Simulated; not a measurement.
# Bi2O4Br2Sr2, HSE06: a self-consistent calculation at fixed positions

Program: an electronic-structure code (development build), plane waves with its own PAW datasets. The cell is strained, with displaced atoms. It was generated, and needn't be a real material.

## Input

Lengths are in Å, energies in eV and positions fractional. Keys for the starting density, mixing and convergence are left out.

```yaml
crystal:
  lattice:
    - [5.443178, 0.056102, 0.105017]
    - [2.659216, -6.434473, 0.032449]
    - [-0.102803, -0.017663, -5.504222]
  atoms:
    - { symbol: Bi, position: [0.068581, 0.842274, 0.747665] }
    - { symbol: Bi, position: [0.919661, 0.157909, 0.251516] }
    - { symbol: O, position: [0.249456, 0.001716, 0.999577] }
    - { symbol: O, position: [0.756914, 0.00332, 0.501035] }
    - { symbol: O, position: [0.740331, 0.009846, 0.997323] }
    - { symbol: O, position: [0.242447, 0.995551, 0.502534] }
    - { symbol: Br, position: [0.750011, 0.501767, 0.740905] }
    - { symbol: Br, position: [0.253113, 0.490305, 0.254308] }
    - { symbol: Sr, position: [0.398319, 0.205739, 0.75038] }
    - { symbol: Sr, position: [0.597364, 0.793226, 0.250088] }
kpoints:
  mp_grid: { grid: [3, 2, 2], shift: [0, 0, 0] }
magnetization:
  spin_polarized: false
scf:
  occupations: { method: cold, width: 0.0558 }
hamiltonian:
  pseudopotentials: { kind: paw }
  xc: hse06
basis:
  ecutwfc: 420
```

## Result

The hybrid ran on the mesh above. Its free energy and density were then corrected to a 4×3×3 mesh, by adding the change that a PBE run showed between the two meshes.

- Free energy: -39741.8176 eV per cell, -3974.1818 eV per atom (its zero depends on the PAW datasets)
- Valence electrons: 88
- k-points at the start of the run: 8
- Spin: not polarised

Electrons near each atom are the smooth valence density's integral over a sphere (radii in Å: Bi 1.40, O 0.95, Br 1.40, Sr 1.40). The spheres may overlap, only waves up to 11 Å⁻¹ are summed, and the values aren't ionic charges.

| Atom | Electrons |
|---|---|
| Bi 1 | 12.87 |
| Bi 2 | 12.88 |
| O 3 | 5.75 |
| O 4 | 5.80 |
| O 5 | 5.77 |
| O 6 | 5.78 |
| Br 7 | 6.14 |
| Br 8 | 6.14 |
| Sr 9 | 8.22 |
| Sr 10 | 8.18 |

Long-wave Fourier components of the smooth valence density, as the integral over the cell of the density times exp(-iG·r), in electrons:

| h k l | d, Å | Re | Im |
|---|---|---|---|
| 0 1 0 | 6.462 | 29.5 | -0.69 |
| 0 0 1 | 5.501 | -0.71 | 0.24 |
| 1 0 0 | 5.049 | 8.70 | 0.56 |
| 1 1 0 | 4.978 | 8.82 | 0.50 |
| 0 1 1 | 4.201 | -5.03 | -0.21 |
| 0 1 -1 | 4.177 | 5.56 | -0.75 |
| 1 0 -1 | 3.791 | -8.41 | -0.62 |
| 1 1 -1 | 3.752 | 7.92 | 0.46 |
| 1 0 1 | 3.652 | 6.42 | 0.34 |
| 1 1 1 | 3.633 | -9.67 | -0.24 |
| 1 -1 0 | 3.410 | 5.37 | 0.04 |
| 1 2 0 | 3.345 | 6.31 | 0.12 |
| 0 2 0 | 3.231 | 10.0 | -0.35 |
| 1 -1 -1 | 2.936 | -30.2 | -0.40 |

This state isn't known to be the ground state.
